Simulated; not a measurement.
# Ba2MnUO6, r2SCAN: a self-consistent calculation at fixed positions

Program: an electronic-structure code (development build), plane waves with its own PAW datasets. The cell matches entry 1001128 of the Crystallography Open Database, at 1.039 times its volume per atom.

## Input

Lengths are in Å, energies in eV and positions fractional. Keys for the starting density, mixing and convergence are left out.

```yaml
crystal:
  lattice:
    - [0.0, 4.288638, 4.288638]
    - [4.288638, 0.0, 4.288638]
    - [4.288638, 4.288638, 0.0]
  atoms:
    - { symbol: Ba, position: [0.25, 0.25, 0.25] }
    - { symbol: Ba, position: [0.75, 0.75, 0.75] }
    - { symbol: Mn, position: [0.5, 0.5, 0.5] }
    - { symbol: U, position: [0.0, 0.0, 0.0] }
    - { symbol: O, position: [0.75, 0.25, 0.25] }
    - { symbol: O, position: [0.25, 0.75, 0.25] }
    - { symbol: O, position: [0.25, 0.75, 0.75] }
    - { symbol: O, position: [0.75, 0.25, 0.75] }
    - { symbol: O, position: [0.25, 0.25, 0.75] }
    - { symbol: O, position: [0.75, 0.75, 0.25] }
kpoints:
  mp_grid: { grid: [4, 4, 4], shift: [0.0, 0.0, 0.0] }
magnetization:
  spin_polarized: false
scf:
  occupations: { method: gaussian, width: 0.0305 }
  lower_state_search: standard
hamiltonian:
  pseudopotentials: { kind: paw }
  xc: r2scan
basis:
  ecutwfc: 500
```

## Result

- Free energy: -33355.8896 eV per cell, -3335.5890 eV per atom (its zero depends on the PAW datasets)
- Energy extrapolated to zero smearing: -33355.8859 eV per cell
- Valence electrons: 85
- k-points at the start of the run: 8
- Spin: not polarised

Electrons near each atom are the smooth valence density's integral over a sphere (radii in Å: Ba 1.40, Mn 1.40, U 1.40, O 0.95). The spheres may overlap, only waves up to 11 Å⁻¹ are summed, and the values aren't ionic charges.

| Atom | Electrons |
|---|---|
| Ba 1 | 7.32 |
| Ba 2 | 7.32 |
| Mn 3 | 14.32 |
| U 4 | 11.27 |
| O 5 | 5.67 |
| O 6 | 5.67 |
| O 7 | 5.67 |
| O 8 | 5.67 |
| O 9 | 5.67 |
| O 10 | 5.67 |

Long-wave Fourier components of the smooth valence density, as the integral over the cell of the density times exp(-iG·r), in electrons:

| h k l | d, Å | Re | Im |
|---|---|---|---|
| 0 0 1 | 4.952 | -3.31 | 0.00 |
| 0 1 0 | 4.952 | -3.31 | 0.00 |
| 1 0 0 | 4.952 | -3.31 | 0.00 |
| 1 1 1 | 4.952 | -3.31 | 0.00 |
| 0 1 1 | 4.289 | 20.1 | 0.00 |
| 1 0 1 | 4.289 | 20.1 | 0.00 |
| 1 1 0 | 4.289 | 20.1 | 0.00 |
| 1 2 1 | 3.033 | 13.6 | 0.00 |
| 2 1 1 | 3.033 | 13.6 | 0.00 |
| 0 1 -1 | 3.033 | 13.6 | 0.00 |
| 1 0 -1 | 3.033 | 13.6 | 0.00 |
| 1 1 2 | 3.033 | 13.6 | 0.00 |
| 1 -1 0 | 3.033 | 13.6 | 0.00 |
| 0 1 2 | 2.586 | -5.33 | 0.00 |

This state isn't known to be the ground state. Spin polarisation was switched off, and a magnetic state may lie much lower.
